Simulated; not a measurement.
# Se4Li2La2, PBE: a self-consistent calculation at fixed positions

Program: an electronic-structure code (development build), plane waves with its own PAW datasets. The cell is a known structure type with other elements put in, at an estimated volume. It was generated, and needn't be a real material.

## Input

Lengths are in Å, energies in eV and positions fractional. Keys for the starting density, mixing and convergence are left out.

```yaml
crystal:
  lattice:
    - [1.865009, 3.23029, 0.0]
    - [-1.865009, 3.23029, 0.0]
    - [0.0, 0.0, 14.445283]
  atoms:
    - { symbol: Se, position: [0.3333, 0.3334, 0.128] }
    - { symbol: Se, position: [0.6666, 0.6667, 0.628] }
    - { symbol: Se, position: [0.3333, 0.3334, 0.372] }
    - { symbol: Se, position: [0.6667, 0.6667, 0.872] }
    - { symbol: Li, position: [0.0, 0.0, 0.0] }
    - { symbol: Li, position: [0.0, 0.0, 0.5] }
    - { symbol: La, position: [0.0, 0.0, 0.25] }
    - { symbol: La, position: [0.0, 0.0, 0.75] }
kpoints:
  mp_grid: { grid: [6, 6, 2], shift: [0.0, 0.0, 0.0] }
magnetization:
  spin_polarized: false
scf:
  occupations: { method: cold, width: 0.1051 }
  lower_state_search: "off"
hamiltonian:
  pseudopotentials: { kind: paw }
  xc: pbe
basis:
  ecutwfc: 420
```

## Result

- Free energy: -34796.2119 eV per cell, -4349.5265 eV per atom (its zero depends on the PAW datasets)
- Energy extrapolated to zero smearing: -34796.2119 eV per cell
- Valence electrons: 92
- k-points at the start of the run: 26
- Spin: not polarised

Electrons near each atom are the smooth valence density's integral over a sphere (radii in Å: Se 1.40, Li 1.40, La 1.40). The spheres may overlap, only waves up to 11 Å⁻¹ are summed, and the values aren't ionic charges.

| Atom | Electrons |
|---|---|
| Se 1 | 15.26 |
| Se 2 | 15.26 |
| Se 3 | 15.26 |
| Se 4 | 15.26 |
| Li 5 | 2.49 |
| Li 6 | 2.49 |
| La 7 | 8.50 |
| La 8 | 8.50 |

Long-wave Fourier components of the smooth valence density, as its integral over the cell times exp(-iG·r), in electrons:

| h k l | d, Å | Re | Im |
|---|---|---|---|
| 0 0 2 | 7.223 | -14.9 | 0.00 |
| 0 0 4 | 3.611 | -34.3 | 0.00 |
| 0 1 0 | 3.230 | -10.0 | 0.01 |
| 1 0 0 | 3.230 | -10.0 | 0.00 |
| 1 1 0 | 3.230 | -10.0 | 0.00 |
| 0 1 1 | 3.152 | -28.4 | 0.01 |
| 0 1 -1 | 3.152 | 28.4 | -0.01 |
| 1 1 1 | 3.152 | 28.4 | 0.00 |
| 1 1 -1 | 3.152 | -28.4 | 0.01 |
| 1 0 1 | 3.152 | -28.4 | 0.00 |
| 1 0 -1 | 3.152 | 28.4 | 0.01 |
| 0 1 2 | 2.949 | -3.48 | 0.00 |
| 0 1 -2 | 2.949 | -3.48 | 0.00 |
| 1 0 2 | 2.949 | -3.49 | 0.01 |

This state isn't known to be the ground state.
